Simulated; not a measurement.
# EuBaGa3, LDA: a self-consistent calculation at fixed positions

Program: an electronic-structure code (development build), plane waves with its own PAW datasets. The cell is a known structure type with other elements put in, then strained and with its atoms displaced. It was generated, and needn't be a real material.

## Input

Lengths are in Å, energies in eV and positions fractional. Keys for the starting density, mixing and convergence are left out.

```yaml
crystal:
  lattice:
    - [-0.006067, 4.573421, 0.004488]
    - [4.490836, -0.006067, -0.026536]
    - [2.275687, 2.278045, -5.696108]
  atoms:
    - { symbol: Eu, position: [0.135249, 0.12633, 0.71228] }
    - { symbol: Ba, position: [0.528226, 0.517678, 0.929937] }
    - { symbol: Ga, position: [0.890395, 0.405188, 0.237989] }
    - { symbol: Ga, position: [0.391769, 0.854307, 0.277987] }
    - { symbol: Ga, position: [0.77139, 0.771956, 0.474201] }
kpoints:
  mp_grid: { grid: [4, 4, 3], shift: [0.5, 0.5, 0.5] }
magnetization:
  spin_polarized: false
scf:
  occupations: { method: fermi_dirac, width: 0.0105 }
  lower_state_search: "off"
hamiltonian:
  pseudopotentials: { kind: paw }
  xc: lda
basis:
  ecutwfc: 420
```

## Result

- Free energy: -25458.8033 eV per cell, -5091.7607 eV per atom (its zero depends on the PAW datasets)
- Energy extrapolated to zero smearing: -25458.7889 eV per cell
- Valence electrons: 66
- k-points at the start of the run: 24
- Spin: not polarised

Electrons near each atom are the smooth valence density's integral over a sphere (radii in Å: Eu 1.40, Ba 1.40, Ga 1.40). The spheres may overlap, only waves up to 11 Å⁻¹ are summed, and the values aren't ionic charges.

| Atom | Electrons |
|---|---|
| Eu 1 | 14.77 |
| Ba 2 | 7.66 |
| Ga 3 | 12.08 |
| Ga 4 | 12.08 |
| Ga 5 | 12.26 |

Long-wave Fourier components of the smooth valence density, as its integral over the cell times exp(-iG·r), in electrons:

| h k l | d, Å | Re | Im |
|---|---|---|---|
| 0 0 1 | 5.685 | -9.37 | -8.09 |
| 1 0 0 | 4.246 | 3.93 | 2.33 |
| 1 0 1 | 4.240 | 4.11 | -0.35 |
| 0 1 1 | 4.194 | 1.94 | -1.51 |
| 0 1 0 | 4.160 | 2.18 | 4.84 |
| 1 -1 0 | 3.208 | 4.83 | 0.54 |
| 1 1 1 | 3.200 | 4.61 | 4.62 |
| 1 0 -1 | 2.921 | -11.9 | -9.64 |
| 1 0 2 | 2.915 | -10.3 | 6.39 |
| 0 1 2 | 2.913 | -13.8 | 10.8 |
| 0 1 -1 | 2.880 | -16.6 | -15.2 |
| 0 0 2 | 2.842 | -14.7 | 2.42 |
| 1 -1 -1 | 2.806 | -9.09 | -26.2 |
| 1 1 2 | 2.797 | -5.85 | 26.4 |

This state isn't known to be the ground state.
